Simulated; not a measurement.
# Be4Bi4Zn2, PBE: a self-consistent calculation at fixed positions

Program: an electronic-structure code (development build), plane waves with its own PAW datasets. The cell is a known structure type with other elements put in, at an estimated volume. It was generated, and needn't be a real material.

## Input

Lengths are in Å, energies in eV and positions fractional. Keys for the starting density, mixing and convergence are left out.

```yaml
crystal:
  lattice:
    - [0.0, 0.0, 6.072074]
    - [6.165253, -3.13733, 3.036037]
    - [6.165253, 3.13733, -3.036037]
  atoms:
    - { symbol: Be, position: [0.29777, 0.06494, 0.66048] }
    - { symbol: Be, position: [0.70223, 0.93506, 0.33952] }
    - { symbol: Be, position: [0.20223, 0.66048, 0.06494] }
    - { symbol: Be, position: [0.79777, 0.33952, 0.93506] }
    - { symbol: Bi, position: [0.29336, 0.81765, 0.40437] }
    - { symbol: Bi, position: [0.70664, 0.18235, 0.59563] }
    - { symbol: Bi, position: [0.20664, 0.40437, 0.81765] }
    - { symbol: Bi, position: [0.79336, 0.59563, 0.18235] }
    - { symbol: Zn, position: [0.25, 0.5, 0.5] }
    - { symbol: Zn, position: [0.75, 0.5, 0.5] }
kpoints:
  mp_grid: { grid: [4, 3, 3], shift: [0.0, 0.0, 0.0] }
magnetization:
  spin_polarized: false
scf:
  occupations: { method: tetrahedron }
  lower_state_search: "off"
hamiltonian:
  pseudopotentials: { kind: paw }
  xc: pbe
basis:
  ecutwfc: 420
```

## Result

- Free energy: -56582.9526 eV per cell, -5658.2953 eV per atom (its zero depends on the PAW datasets)
- Valence electrons: 92
- k-points at the start of the run: 14
- Spin: not polarised

Electrons near each atom are the smooth valence density's integral over a sphere (radii in Å: Be 1.31, Bi 1.40, Zn 1.40). The spheres may overlap, only waves up to 11 Å⁻¹ are summed, and the values aren't ionic charges.

| Atom | Electrons |
|---|---|
| Be 1 | 1.19 |
| Be 2 | 1.19 |
| Be 3 | 1.19 |
| Be 4 | 1.19 |
| Bi 5 | 12.99 |
| Bi 6 | 12.99 |
| Bi 7 | 12.99 |
| Bi 8 | 12.99 |
| Zn 9 | 12.00 |
| Zn 10 | 12.00 |

Long-wave Fourier components of the smooth valence density, as its integral over the cell times exp(-iG·r), in electrons:

| h k l | d, Å | Re | Im |
|---|---|---|---|
| 0 1 1 | 6.165 | 29.5 | 0.00 |
| 0 0 1 | 5.592 | -30.2 | 0.00 |
| 0 1 0 | 5.592 | -30.2 | 0.00 |
| 1 0 -2 | 3.562 | -32.7 | 0.00 |
| 1 1 1 | 3.562 | -32.7 | 0.00 |
| 1 2 0 | 3.562 | 32.7 | 0.00 |
| 1 -1 -1 | 3.562 | 32.7 | 0.00 |
| 0 1 2 | 3.438 | -13.8 | 0.00 |
| 0 2 1 | 3.438 | -13.8 | 0.00 |
| 0 1 -1 | 3.137 | -12.5 | 0.00 |
| 0 2 2 | 3.083 | -14.9 | 0.00 |
| 2 1 -1 | 3.036 | 16.6 | 0.00 |
| 0 0 2 | 2.796 | 12.0 | 0.00 |
| 0 2 0 | 2.796 | 12.0 | 0.00 |

This state isn't known to be the ground state.
